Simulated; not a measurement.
# K4S4Os2, r2SCAN: a self-consistent calculation at fixed positions

Program: an electronic-structure code (development build), plane waves with its own PAW datasets. The cell is a known structure type with other elements put in, then strained and with its atoms displaced. It was generated, and needn't be a real material.

## Input

Lengths are in Å, energies in eV and positions fractional. Keys for the starting density, mixing and convergence are left out.

```yaml
crystal:
  lattice:
    - [0.002913, -0.000434, 6.157819]
    - [6.852892, -0.001979, 0.003242]
    - [3.423168, 6.30571, -3.077733]
  atoms:
    - { symbol: K, position: [0.163771, 0.194368, 0.297511] }
    - { symbol: K, position: [0.870104, 0.792364, 0.712464] }
    - { symbol: K, position: [0.33697, 0.490789, 0.691711] }
    - { symbol: K, position: [0.643284, 0.526168, 0.28899] }
    - { symbol: S, position: [0.898467, 0.31454, 0.797621] }
    - { symbol: S, position: [0.111393, 0.687802, 0.207826] }
    - { symbol: S, position: [0.605545, 0.085945, 0.210365] }
    - { symbol: S, position: [0.397331, 0.894269, 0.7971] }
    - { symbol: Os, position: [0.257308, 0.002987, 0.997923] }
    - { symbol: Os, position: [0.739259, 0.996725, 0.001763] }
kpoints:
  mp_grid: { grid: [3, 3, 3], shift: [0.0, 0.0, 0.0] }
magnetization:
  spin_polarized: false
scf:
  occupations: { method: gaussian, width: 0.0127 }
  lower_state_search: "off"
hamiltonian:
  pseudopotentials: { kind: paw }
  xc: r2scan
basis:
  ecutwfc: 500
```

## Result

- Free energy: -32593.1567 eV per cell, -3259.3157 eV per atom (its zero depends on the PAW datasets)
- Energy extrapolated to zero smearing: -32593.1567 eV per cell
- Valence electrons: 92
- k-points at the start of the run: 14
- Spin: not polarised

Electrons near each atom are the smooth valence density's integral over a sphere (radii in Å: K 1.40, S 1.32, Os 1.40). The spheres may overlap, only waves up to 11 Å⁻¹ are summed, and the values aren't ionic charges.

| Atom | Electrons |
|---|---|
| K 1 | 7.86 |
| K 2 | 7.86 |
| K 3 | 7.86 |
| K 4 | 7.87 |
| S 5 | 5.32 |
| S 6 | 5.33 |
| S 7 | 5.44 |
| S 8 | 5.42 |
| Os 9 | 14.75 |
| Os 10 | 14.72 |

Long-wave Fourier components of the smooth valence density, as its integral over the cell times exp(-iG·r), in electrons:

| h k l | d, Å | Re | Im |
|---|---|---|---|
| 0 0 1 | 6.306 | 25.0 | -0.23 |
| 0 1 0 | 6.023 | 21.5 | 1.56 |
| 0 1 1 | 6.020 | 23.2 | -0.36 |
| 1 0 -1 | 5.534 | -1.75 | -0.90 |
| 1 0 0 | 5.533 | -1.18 | -1.64 |
| 1 1 0 | 4.582 | -3.60 | 0.29 |
| 1 -1 -1 | 4.578 | -2.75 | 1.39 |
| 1 1 -1 | 3.708 | 4.25 | -1.23 |
| 1 1 1 | 3.706 | -7.48 | -0.32 |
| 1 -1 0 | 3.705 | 4.65 | -0.13 |
| 1 -1 -2 | 3.704 | -7.43 | 0.65 |
| 0 1 -1 | 3.585 | 31.2 | 0.83 |
| 0 1 2 | 3.583 | 30.9 | 0.25 |
| 1 0 -2 | 3.472 | -1.37 | -0.07 |

This state isn't known to be the ground state.
